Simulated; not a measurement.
# Ba2O6NH3, PBE: a self-consistent calculation at fixed positions

Program: an electronic-structure code (development build), plane waves with its own PAW datasets. The cell comes from a database entry, at a slightly scaled volume.

## Input

Lengths are in Å, energies in eV and positions fractional. Keys for the starting density, mixing and convergence are left out.

```yaml
crystal:
  lattice:
    - [3.426051, 5.934093, 0.0]
    - [-3.426051, 5.934093, 0.0]
    - [0.0, 0.0, 3.772629]
  atoms:
    - { symbol: Ba, position: [0.3333, 0.3334, 0.0] }
    - { symbol: Ba, position: [0.6667, 0.6666, 0.0] }
    - { symbol: O, position: [0.1796, 0.0, 0.0] }
    - { symbol: O, position: [1.0, 0.8204, 0.0] }
    - { symbol: O, position: [0.8204, 0.1796, 0.0] }
    - { symbol: "N", position: [0.0, 0.0, 0.0] }
    - { symbol: O, position: [0.4486, 0.5514, 0.5] }
    - { symbol: O, position: [0.5514, 0.0, 0.5] }
    - { symbol: O, position: [0.0, 0.4486, 0.5] }
    - { symbol: H, position: [0.308161, 0.691839, 0.5] }
    - { symbol: H, position: [0.691839, 0.0, 0.5] }
    - { symbol: H, position: [0.0, 0.308161, 0.5] }
kpoints:
  mp_grid: { grid: [3, 3, 5], shift: [0.0, 0.0, 0.5] }
magnetization:
  spin_polarized: false
scf:
  occupations: { method: fermi_dirac }
  lower_state_search: "off"
hamiltonian:
  pseudopotentials: { kind: paw }
  xc: pbe
basis:
  ecutwfc: 420
```

## Result

- Free energy: -15738.9367 eV per cell, -1311.5781 eV per atom (its zero depends on the PAW datasets)
- Energy extrapolated to zero smearing: -15738.9367 eV per cell
- Valence electrons: 64
- k-points at the start of the run: 12
- Spin: not polarised

Electrons near each atom are the smooth valence density's integral over a sphere (radii in Å: Ba 1.40, O 0.95, N 1.02, H 0.66). The spheres may overlap, only waves up to 11 Å⁻¹ are summed, and the values aren't ionic charges.

| Atom | Electrons |
|---|---|
| Ba 1 | 7.40 |
| Ba 2 | 7.40 |
| O 3 | 6.04 |
| O 4 | 6.04 |
| O 5 | 6.04 |
| N 6 | 7.00 |
| O 7 | 5.83 |
| O 8 | 5.83 |
| O 9 | 5.83 |
| H 10 | 1.08 |
| H 11 | 1.08 |
| H 12 | 1.08 |

Long-wave Fourier components of the smooth valence density, as its integral over the cell times exp(-iG·r), in electrons:

| h k l | d, Å | Re | Im |
|---|---|---|---|
| 0 1 0 | 5.934 | 2.30 | 0.00 |
| 1 0 0 | 5.934 | 2.31 | 0.00 |
| 1 1 0 | 5.934 | 2.31 | 0.00 |
| 0 0 1 | 3.773 | 10.9 | 0.00 |
| 1 2 0 | 3.426 | 6.56 | 2.72 |
| 1 -1 0 | 3.426 | 6.56 | 2.72 |
| 2 1 0 | 3.426 | 6.56 | -2.72 |
| 0 1 1 | 3.184 | 11.9 | 0.00 |
| 0 1 -1 | 3.184 | 11.9 | 0.00 |
| 1 0 1 | 3.184 | 11.9 | 0.00 |
| 1 0 -1 | 3.184 | 11.9 | 0.00 |
| 1 1 1 | 3.184 | 11.9 | 0.00 |
| 1 1 -1 | 3.184 | 11.9 | 0.00 |
| 0 2 0 | 2.967 | 9.74 | 0.00 |

This state isn't known to be the ground state.
